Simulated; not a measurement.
# Se4Y4F4, PBE: a self-consistent calculation at fixed positions

Program: an electronic-structure code (development build), plane waves with its own PAW datasets. The cell is a slab in vacuum. It was generated, and needn't be a real material.

## Input

Lengths are in Å, energies in eV and positions fractional. Keys for the starting density, mixing and convergence are left out.

```yaml
crystal:
  lattice:
    - [11.462049, 0.0, 0.0]
    - [0.192456, -4.272284, 0.0]
    - [0.0, 0.0, 14.549979]
  atoms:
    - { symbol: Se, position: [0.22417, 0.255769, 0.242576] }
    - { symbol: Se, position: [0.476261, 0.762789, 0.138488] }
    - { symbol: Se, position: [0.863207, 0.26083, 0.07391] }
    - { symbol: Se, position: [0.842865, 0.778738, 0.303451] }
    - { symbol: "Y", position: [0.117703, 0.256243, 0.082347] }
    - { symbol: "Y", position: [0.595391, 0.760265, 0.291146] }
    - { symbol: "Y", position: [0.624372, 0.233036, 0.054239] }
    - { symbol: "Y", position: [0.070835, 0.801305, 0.328936] }
    - { symbol: F, position: [0.2992, 0.764227, 0.212142] }
    - { symbol: F, position: [0.399869, 0.281413, 0.166623] }
    - { symbol: F, position: [0.861255, 0.759681, 0.127275] }
    - { symbol: F, position: [0.852226, 0.273754, 0.239847] }
kpoints:
  mp_grid: { grid: [2, 4, 1], shift: [0.5, 0.0, 0.0] }
magnetization:
  spin_polarized: false
scf:
  occupations: { method: fermi_dirac }
  lower_state_search: "off"
hamiltonian:
  pseudopotentials: { kind: paw }
  xc: pbe
basis:
  ecutwfc: 420
```

## Result

- Free energy: -40500.2537 eV per cell, -3375.0211 eV per atom (its zero depends on the PAW datasets)
- Energy extrapolated to zero smearing: -40500.1063 eV per cell
- Valence electrons: 136
- k-points at the start of the run: 4
- Spin: not polarised

Electrons near each atom are the smooth valence density's integral over a sphere (radii in Å: Se 1.40, Y 1.40, F 0.96). The spheres may overlap, only waves up to 11 Å⁻¹ are summed, and the values aren't ionic charges.

| Atom | Electrons |
|---|---|
| Se 1 | 14.98 |
| Se 2 | 14.99 |
| Se 3 | 14.85 |
| Se 4 | 14.90 |
| Y 5 | 8.74 |
| Y 6 | 8.78 |
| Y 7 | 8.74 |
| Y 8 | 8.77 |
| F 9 | 6.65 |
| F 10 | 6.65 |
| F 11 | 6.59 |
| F 12 | 6.60 |

Long-wave Fourier components of the smooth valence density, as the integral over the cell of the density times exp(-iG·r), in electrons:

| h k l | d, Å | Re | Im |
|---|---|---|---|
| 0 0 1 | 14.550 | 41.6 | -103 |
| 1 0 0 | 11.450 | 7.95 | 9.11 |
| 1 0 1 | 8.998 | -5.24 | 0.77 |
| 1 0 -1 | 8.998 | -6.23 | 10.6 |
| 0 0 2 | 7.275 | -37.9 | -37.0 |
| 1 0 2 | 6.141 | -2.92 | 27.4 |
| 1 0 -2 | 6.141 | 3.60 | -0.13 |
| 2 0 0 | 5.725 | -4.83 | 18.8 |
| 2 0 1 | 5.328 | 21.6 | 17.0 |
| 2 0 -1 | 5.328 | -12.6 | 2.13 |
| 0 0 3 | 4.850 | 0.93 | -0.80 |
| 2 0 2 | 4.499 | 31.1 | -17.1 |
| 2 0 -2 | 4.499 | -2.81 | -3.70 |
| 1 0 3 | 4.466 | 37.1 | 19.3 |

This state isn't known to be the ground state.
